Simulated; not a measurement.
# Sb2Eu2Mn2F2, PBE: a self-consistent calculation at fixed positions

Program: an electronic-structure code (development build), plane waves with its own PAW datasets. The cell is disordered. It was generated, and needn't be a real material.

## Input

Lengths are in Å, energies in eV and positions fractional. Keys for the starting density, mixing and convergence are left out.

```yaml
crystal:
  lattice:
    - [5.227669, -0.388276, -0.040516]
    - [0.502601, 6.227913, 0.703864]
    - [-0.400493, -0.91088, 5.669671]
  atoms:
    - { symbol: Sb, position: [0.548115, 0.496519, 0.158198] }
    - { symbol: Sb, position: [0.851373, 0.373354, 0.544063] }
    - { symbol: Eu, position: [0.759334, 0.879165, 0.497376] }
    - { symbol: Eu, position: [0.25859, 0.112329, 0.878546] }
    - { symbol: Mn, position: [0.342337, 0.536434, 0.602789] }
    - { symbol: Mn, position: [0.062575, 0.67746, 0.068987] }
    - { symbol: F, position: [0.710454, 0.601722, 0.827675] }
    - { symbol: F, position: [0.158036, 0.369631, 0.262577] }
kpoints:
  mp_grid: { grid: [4, 3, 3], shift: [0.0, 0.5, 0.5] }
magnetization:
  spin_polarized: false
scf:
  occupations: { method: fermi_dirac }
  lower_state_search: "off"
hamiltonian:
  pseudopotentials: { kind: paw }
  xc: pbe
basis:
  ecutwfc: 420
```

## Result

- Free energy: -39897.4434 eV per cell, -4987.1804 eV per atom (its zero depends on the PAW datasets)
- Energy extrapolated to zero smearing: -39896.4432 eV per cell
- Valence electrons: 108
- k-points at the start of the run: 19
- Spin: not polarised

Electrons near each atom are the smooth valence density's integral over a sphere (radii in Å: Sb 1.40, Eu 1.40, Mn 1.40, F 0.96). The spheres may overlap, only waves up to 11 Å⁻¹ are summed, and the values aren't ionic charges.

| Atom | Electrons |
|---|---|
| Sb 1 | 13.16 |
| Sb 2 | 13.17 |
| Eu 3 | 14.75 |
| Eu 4 | 14.70 |
| Mn 5 | 14.15 |
| Mn 6 | 14.03 |
| F 7 | 6.72 |
| F 8 | 6.69 |

Long-wave Fourier components of the smooth valence density, as its integral over the cell times exp(-iG·r), in electrons:

| h k l | d, Å | Re | Im |
|---|---|---|---|
| 0 1 0 | 6.279 | -29.7 | 5.54 |
| 0 0 1 | 5.736 | -5.21 | 4.00 |
| 1 0 0 | 5.231 | 2.59 | -1.72 |
| 0 1 -1 | 4.349 | -1.04 | -5.40 |
| 0 1 1 | 4.130 | 4.88 | 11.4 |
| 1 1 0 | 4.023 | -3.80 | 2.62 |
| 1 -1 0 | 4.015 | 16.8 | -0.87 |
| 1 0 -1 | 3.997 | -1.37 | -16.8 |
| 1 0 1 | 3.746 | 3.97 | -22.5 |
| 1 1 -1 | 3.431 | -13.8 | -0.84 |
| 1 -1 -1 | 3.316 | -0.40 | -32.7 |
| 1 -1 1 | 3.264 | 5.29 | -28.0 |
| 1 1 1 | 3.172 | 8.46 | -7.37 |
| 0 2 0 | 3.140 | 14.9 | -3.14 |

This state isn't known to be the ground state.
